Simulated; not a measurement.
# I6Tl2Pb2, PBE: a self-consistent calculation at fixed positions

Program: an electronic-structure code (development build), plane waves with its own PAW datasets. The cell is a crystal's, with a point defect. It was generated, and needn't be a real material. It carries a charge of -1 e.

## Input

Lengths are in Å, energies in eV and positions fractional. Keys for the starting density, mixing and convergence are left out.

```yaml
crystal:
  lattice:
    - [4.581278, 0.000956, 0.015155]
    - [2.2891, -7.331752, 0.007901]
    - [-0.038853, 0.000515, -11.761525]
  atoms:
    - { symbol: I, position: [0.868992, 0.1812, 0.746254] }
    - { symbol: I, position: [0.110792, 0.846249, 0.253381] }
    - { symbol: Tl, position: [0.247337, 0.509932, 0.761873] }
    - { symbol: I, position: [0.720151, 0.519623, 0.256709] }
    - { symbol: I, position: [0.632504, 0.697825, 0.934712] }
    - { symbol: I, position: [0.309654, 0.276473, 0.463358] }
    - { symbol: I, position: [0.355855, 0.285115, 0.068747] }
    - { symbol: Tl, position: [0.672908, 0.745724, 0.553685] }
    - { symbol: Pb, position: [0.953161, 0.99877, 0.013784] }
    - { symbol: Pb, position: [0.009724, 0.988935, 0.515431] }
kpoints:
  mp_grid: { grid: [4, 3, 2], shift: [0.0, 0.0, 0.0] }
magnetization:
  spin_polarized: false
scf:
  occupations: { method: fermi_dirac }
  lower_state_search: "off"
hamiltonian:
  pseudopotentials: { kind: paw }
  xc: pbe
total_charge: -1
basis:
  ecutwfc: 420
```

## Result

- Free energy: -91773.9187 eV per cell, -9177.3919 eV per atom (its zero depends on the PAW datasets)
- Energy extrapolated to zero smearing: -91773.8492 eV per cell
- Valence electrons: 157
- k-points at the start of the run: 14
- Spin: not polarised

Electrons near each atom are the smooth valence density's integral over a sphere (radii in Å: I 1.40, Tl 1.40, Pb 1.40). The spheres may overlap, only waves up to 11 Å⁻¹ are summed, and the values aren't ionic charges.

| Atom | Electrons |
|---|---|
| I 1 | 15.13 |
| I 2 | 15.10 |
| Tl 3 | 11.19 |
| I 4 | 15.10 |
| I 5 | 15.12 |
| I 6 | 15.08 |
| I 7 | 15.09 |
| Tl 8 | 11.26 |
| Pb 9 | 11.89 |
| Pb 10 | 12.03 |

Long-wave Fourier components of the smooth valence density, as the integral over the cell of the density times exp(-iG·r), in electrons:

| h k l | d, Å | Re | Im |
|---|---|---|---|
| 0 0 1 | 11.761 | 1.78 | -3.99 |
| 0 1 0 | 7.332 | 1.77 | -2.02 |
| 0 1 -1 | 6.222 | -13.3 | 1.25 |
| 0 1 1 | 6.222 | 2.93 | 4.73 |
| 0 0 2 | 5.881 | 9.01 | -2.02 |
| 0 1 -2 | 4.588 | 31.1 | 3.52 |
| 0 1 2 | 4.587 | 14.3 | -12.4 |
| 1 0 0 | 4.373 | 10.2 | 2.49 |
| 1 1 0 | 4.372 | 11.8 | -0.40 |
| 1 0 -1 | 4.107 | 1.58 | 4.52 |
| 1 1 -1 | 4.107 | 6.68 | 0.10 |
| 1 0 1 | 4.091 | -15.9 | 6.72 |
| 1 1 1 | 4.090 | 1.37 | 0.84 |
| 0 0 3 | 3.920 | -5.28 | 3.63 |

This state isn't known to be the ground state.
